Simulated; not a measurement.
# Mg2K2Br2, a composed functional: a self-consistent calculation at fixed positions

Program: an electronic-structure code (development build), plane waves with its own PAW datasets. The cell is a known structure type with other elements put in, at an estimated volume. It was generated, and needn't be a real material.

## Input

Lengths are in Å, energies in eV and positions fractional. Keys for the starting density, mixing and convergence are left out.

```yaml
crystal:
  lattice:
    - [4.897477, 0.0, 0.0]
    - [0.0, 4.897477, 0.0]
    - [0.0, 0.0, 8.347694]
  atoms:
    - { symbol: Mg, position: [0.0, 0.0, 0.0] }
    - { symbol: Mg, position: [0.5, 0.5, 0.0] }
    - { symbol: K, position: [0.5, 0.0, 0.6456] }
    - { symbol: K, position: [0.0, 0.5, 0.3544] }
    - { symbol: Br, position: [0.5, 0.0, 0.2001] }
    - { symbol: Br, position: [0.0, 0.5, 0.7999] }
kpoints:
  mp_grid: { grid: [2, 2, 1], shift: [0, 0, 0] }
magnetization:
  spin_polarized: false
scf:
  occupations: { method: fermi_dirac }
hamiltonian:
  pseudopotentials: { kind: paw }
  xc: { preset: r2scan0, exx: 0.051 }
basis:
  ecutwfc: 500
```

## Result

The hybrid ran on the mesh above. Its free energy and density were then corrected to a 4×4×2 mesh, by adding the change that an r2SCAN run showed between the two meshes.

- Free energy: -12525.1752 eV per cell, -2087.5292 eV per atom (its zero depends on the PAW datasets)
- Valence electrons: 52
- k-points at the start of the run: 3
- Spin: not polarised

Electrons near each atom are the smooth valence density's integral over a sphere (radii in Å: Mg 1.40, K 1.40, Br 1.40). The spheres may overlap, only waves up to 11 Å⁻¹ are summed, and the values aren't ionic charges.

| Atom | Electrons |
|---|---|
| Mg 1 | 8.73 |
| Mg 2 | 8.73 |
| K 3 | 7.82 |
| K 4 | 7.82 |
| Br 5 | 6.07 |
| Br 6 | 6.07 |

Long-wave Fourier components of the smooth valence density, as its integral over the cell times exp(-iG·r), in electrons:

| h k l | d, Å | Re | Im |
|---|---|---|---|
| 0 0 1 | 8.348 | 12.8 | 0.00 |
| 0 1 1 | 4.224 | 0.00 | 1.54 |
| 0 1 -1 | 4.224 | 0.00 | -1.54 |
| 1 0 1 | 4.224 | 0.00 | -1.54 |
| 1 0 -1 | 4.224 | 0.00 | 1.54 |
| 0 0 2 | 4.174 | 5.43 | 0.00 |
| 1 1 0 | 3.463 | -3.72 | 0.00 |
| 1 -1 0 | 3.463 | -3.72 | 0.00 |
| 1 1 1 | 3.199 | 19.0 | 0.00 |
| 1 1 -1 | 3.199 | 19.0 | 0.00 |
| 1 -1 1 | 3.199 | 19.0 | 0.00 |
| 1 -1 -1 | 3.199 | 19.0 | 0.00 |
| 0 1 2 | 3.177 | 0.00 | -13.7 |
| 0 1 -2 | 3.177 | 0.00 | 13.7 |

This state isn't known to be the ground state.
